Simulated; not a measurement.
# Ag4As2K2O8, PBE: a self-consistent calculation at fixed positions

Program: an electronic-structure code (development build), plane waves with its own PAW datasets. The cell is a slab in vacuum. It was generated, and needn't be a real material.

## Input

Lengths are in Å, energies in eV and positions fractional. Keys for the starting density, mixing and convergence are left out.

```yaml
crystal:
  lattice:
    - [5.497007, 0.0, 0.0]
    - [-2.278959, -4.969184, 0.0]
    - [0.0, 0.0, 16.092305]
  atoms:
    - { symbol: Ag, position: [0.023954, 0.968831, 0.179081] }
    - { symbol: Ag, position: [0.592992, 0.432791, 0.45376] }
    - { symbol: Ag, position: [0.697858, 0.307948, 0.034098] }
    - { symbol: Ag, position: [0.260083, 0.710476, 0.31449] }
    - { symbol: As, position: [0.656302, 0.33265, 0.236369] }
    - { symbol: As, position: [0.24699, 0.763838, 0.506362] }
    - { symbol: K, position: [0.351575, 0.651318, 0.093166] }
    - { symbol: K, position: [0.939096, 0.047897, 0.388318] }
    - { symbol: O, position: [0.797433, 0.519086, 0.151426] }
    - { symbol: O, position: [0.379876, 0.925876, 0.438186] }
    - { symbol: O, position: [0.209256, 0.122461, 0.051987] }
    - { symbol: O, position: [0.833176, 0.519364, 0.337267] }
    - { symbol: O, position: [0.335597, 0.355094, 0.255275] }
    - { symbol: O, position: [0.930408, 0.726499, 0.531098] }
    - { symbol: O, position: [0.659399, 0.058337, 0.22928] }
    - { symbol: O, position: [0.222201, 0.444169, 0.511483] }
kpoints:
  mp_grid: { grid: [4, 4, 1], shift: [0.0, 0.5, 0.0] }
magnetization:
  spin_polarized: false
scf:
  occupations: { method: fermi_dirac }
  lower_state_search: "off"
hamiltonian:
  pseudopotentials: { kind: paw }
  xc: pbe
basis:
  ecutwfc: 420
```

## Result

- Free energy: -47676.5605 eV per cell, -2979.7850 eV per atom (its zero depends on the PAW datasets)
- Energy extrapolated to zero smearing: -47676.4741 eV per cell
- Valence electrons: 172
- k-points at the start of the run: 8
- Spin: not polarised

Electrons near each atom are the smooth valence density's integral over a sphere (radii in Å: Ag 1.40, As 1.40, K 1.40, O 0.95). The spheres may overlap, only waves up to 11 Å⁻¹ are summed, and the values aren't ionic charges.

| Atom | Electrons |
|---|---|
| Ag 1 | 17.93 |
| Ag 2 | 17.96 |
| Ag 3 | 17.87 |
| Ag 4 | 17.99 |
| As 5 | 16.62 |
| As 6 | 17.30 |
| K 7 | 7.84 |
| K 8 | 7.85 |
| O 9 | 5.76 |
| O 10 | 6.24 |
| O 11 | 5.38 |
| O 12 | 5.59 |
| O 13 | 5.59 |
| O 14 | 5.66 |
| O 15 | 5.97 |
| O 16 | 5.67 |

Long-wave Fourier components of the smooth valence density, as its integral over the cell times exp(-iG·r), in electrons:

| h k l | d, Å | Re | Im |
|---|---|---|---|
| 0 0 1 | 16.092 | -22.5 | -92.2 |
| 0 0 2 | 8.046 | 16.1 | -5.65 |
| 0 0 3 | 5.364 | -21.8 | -9.15 |
| 1 0 0 | 4.997 | -5.91 | -1.91 |
| 0 1 0 | 4.969 | -17.2 | -0.64 |
| 1 0 1 | 4.772 | 7.25 | 21.4 |
| 1 0 -1 | 4.772 | 1.14 | 19.9 |
| 0 1 1 | 4.748 | 8.84 | -26.7 |
| 0 1 -1 | 4.748 | 16.2 | -31.9 |
| 1 -1 0 | 4.614 | -17.8 | -36.0 |
| 1 -1 1 | 4.435 | -11.4 | 5.00 |
| 1 -1 -1 | 4.435 | 20.9 | -6.02 |
| 1 0 2 | 4.245 | -4.46 | -15.0 |
| 1 0 -2 | 4.245 | -16.1 | 6.92 |

This state isn't known to be the ground state.
